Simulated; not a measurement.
# Ti2Au2, a composed functional: a self-consistent calculation at fixed positions

Program: an electronic-structure code (development build), plane waves with its own PAW datasets. The cell is a known structure type with other elements put in, at an estimated volume. It was generated, and needn't be a real material.

## Input

Lengths are in Å, energies in eV and positions fractional. Keys for the starting density, mixing and convergence are left out.

```yaml
crystal:
  lattice:
    - [1.610965, 2.79027, 0.0]
    - [-1.610965, 2.79027, 0.0]
    - [0.0, 0.0, 6.287646]
  atoms:
    - { symbol: Ti, position: [0.0, 0.0, 0.0] }
    - { symbol: Ti, position: [0.0, 0.0, 0.5] }
    - { symbol: Au, position: [0.33333, 0.33334, 0.25] }
    - { symbol: Au, position: [0.66666, 0.66667, 0.75] }
kpoints:
  mp_grid: { grid: [6, 6, 3], shift: [0.0, 0.0, 0.5] }
magnetization:
  spin_polarized: false
scf:
  occupations: { method: gaussian, width: 0.0776 }
  lower_state_search: "off"
hamiltonian:
  pseudopotentials: { kind: paw }
  xc: { exchange: pbe, correlation: lda }
basis:
  ecutwfc: 420
```

## Result

- Free energy: -31525.4674 eV per cell, -7881.3668 eV per atom (its zero depends on the PAW datasets)
- Energy extrapolated to zero smearing: -31525.4546 eV per cell
- Valence electrons: 62
- k-points at the start of the run: 14
- Spin: not polarised

Electrons near each atom are the smooth valence density's integral over a sphere (radii in Å: Ti 1.40, Au 1.40). The spheres may overlap, only waves up to 11 Å⁻¹ are summed, and the values aren't ionic charges.

| Atom | Electrons |
|---|---|
| Ti 1 | 11.80 |
| Ti 2 | 11.80 |
| Au 3 | 18.58 |
| Au 4 | 18.58 |

Long-wave Fourier components of the smooth valence density, as its integral over the cell times exp(-iG·r), in electrons:

| h k l | d, Å | Re | Im |
|---|---|---|---|
| 0 0 2 | 3.144 | -8.95 | 0.00 |
| 0 1 0 | 2.790 | 2.90 | 0.00 |
| 1 0 0 | 2.790 | 2.90 | 0.00 |
| 1 1 0 | 2.790 | 2.90 | 0.00 |
| 0 1 1 | 2.550 | -17.2 | 0.00 |
| 0 1 -1 | 2.550 | 17.2 | 0.00 |
| 1 0 1 | 2.550 | -17.2 | 0.00 |
| 1 0 -1 | 2.550 | 17.2 | 0.00 |
| 1 1 1 | 2.550 | 17.2 | 0.00 |
| 1 1 -1 | 2.550 | -17.2 | 0.00 |
| 0 1 2 | 2.087 | 17.8 | 0.00 |
| 0 1 -2 | 2.087 | 17.8 | 0.00 |
| 1 0 2 | 2.087 | 17.8 | 0.00 |
| 1 0 -2 | 2.087 | 17.8 | 0.00 |

This state isn't known to be the ground state.
